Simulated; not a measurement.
# La2F2, a composed functional: a self-consistent calculation at fixed positions

Program: an electronic-structure code (development build), plane waves with its own PAW datasets. The cell is a known structure type with other elements put in, at an estimated volume. It was generated, and needn't be a real material.

## Input

Lengths are in Å, energies in eV and positions fractional. Keys for the starting density, mixing and convergence are left out.

```yaml
crystal:
  lattice:
    - [3.764328, 0.0, 0.0]
    - [-1.882164, 3.260007, 0.0]
    - [-1.882164, 1.086669, 8.440211]
  atoms:
    - { symbol: La, position: [0.22101, 0.77899, 0.66303] }
    - { symbol: La, position: [0.77899, 0.22101, 0.33697] }
    - { symbol: F, position: [0.3843, 0.6157, 0.1529] }
    - { symbol: F, position: [0.6157, 0.3843, 0.8471] }
kpoints:
  mp_grid: { grid: [4, 4, 1], shift: [0, 0, 0] }
magnetization:
  spin_polarized: false
scf:
  occupations: { method: fermi_dirac, width: 0.1029 }
hamiltonian:
  pseudopotentials: { kind: paw }
  xc:
    exchange: pbe
    correlation: pbe
    exx: { coeff: 0.226, omega: 0.302 }
basis:
  ecutwfc: 420
```

## Result

The hybrid ran on the mesh above. Its free energy and density were then corrected to a 6×6×2 mesh, by adding the change that a PBE run showed between the two meshes.

- Free energy: -14127.8553 eV per cell, -3531.9638 eV per atom (its zero depends on the PAW datasets)
- Valence electrons: 36
- k-points at the start of the run: 7
- Spin: not polarised

Electrons near each atom are the smooth valence density's integral over a sphere (radii in Å: La 1.40, F 0.96). The spheres may overlap, only waves up to 11 Å⁻¹ are summed, and the values aren't ionic charges.

| Atom | Electrons |
|---|---|
| La 1 | 8.17 |
| La 2 | 8.17 |
| F 3 | 6.68 |
| F 4 | 6.68 |

Long-wave Fourier components of the smooth valence density, as its integral over the cell times exp(-iG·r), in electrons:

| h k l | d, Å | Re | Im |
|---|---|---|---|
| 0 0 1 | 8.440 | -1.98 | 0.00 |
| 0 0 2 | 4.220 | -9.57 | 0.00 |
| 0 1 0 | 3.233 | -7.03 | 0.00 |
| 1 0 0 | 3.233 | -7.03 | 0.00 |
| 1 -1 -1 | 3.233 | -7.04 | 0.00 |
| 0 1 1 | 3.157 | -6.62 | 0.00 |
| 1 0 -1 | 3.157 | -6.62 | 0.00 |
| 1 -1 0 | 3.157 | -6.61 | 0.00 |
| 0 1 -1 | 2.898 | -5.00 | 0.00 |
| 1 0 1 | 2.898 | -5.00 | 0.00 |
| 1 -1 -2 | 2.898 | -5.00 | 0.00 |
| 0 0 3 | 2.813 | -3.11 | 0.00 |
| 0 1 2 | 2.741 | 14.5 | 0.00 |
| 1 0 -2 | 2.741 | 14.5 | 0.00 |

This state isn't known to be the ground state.
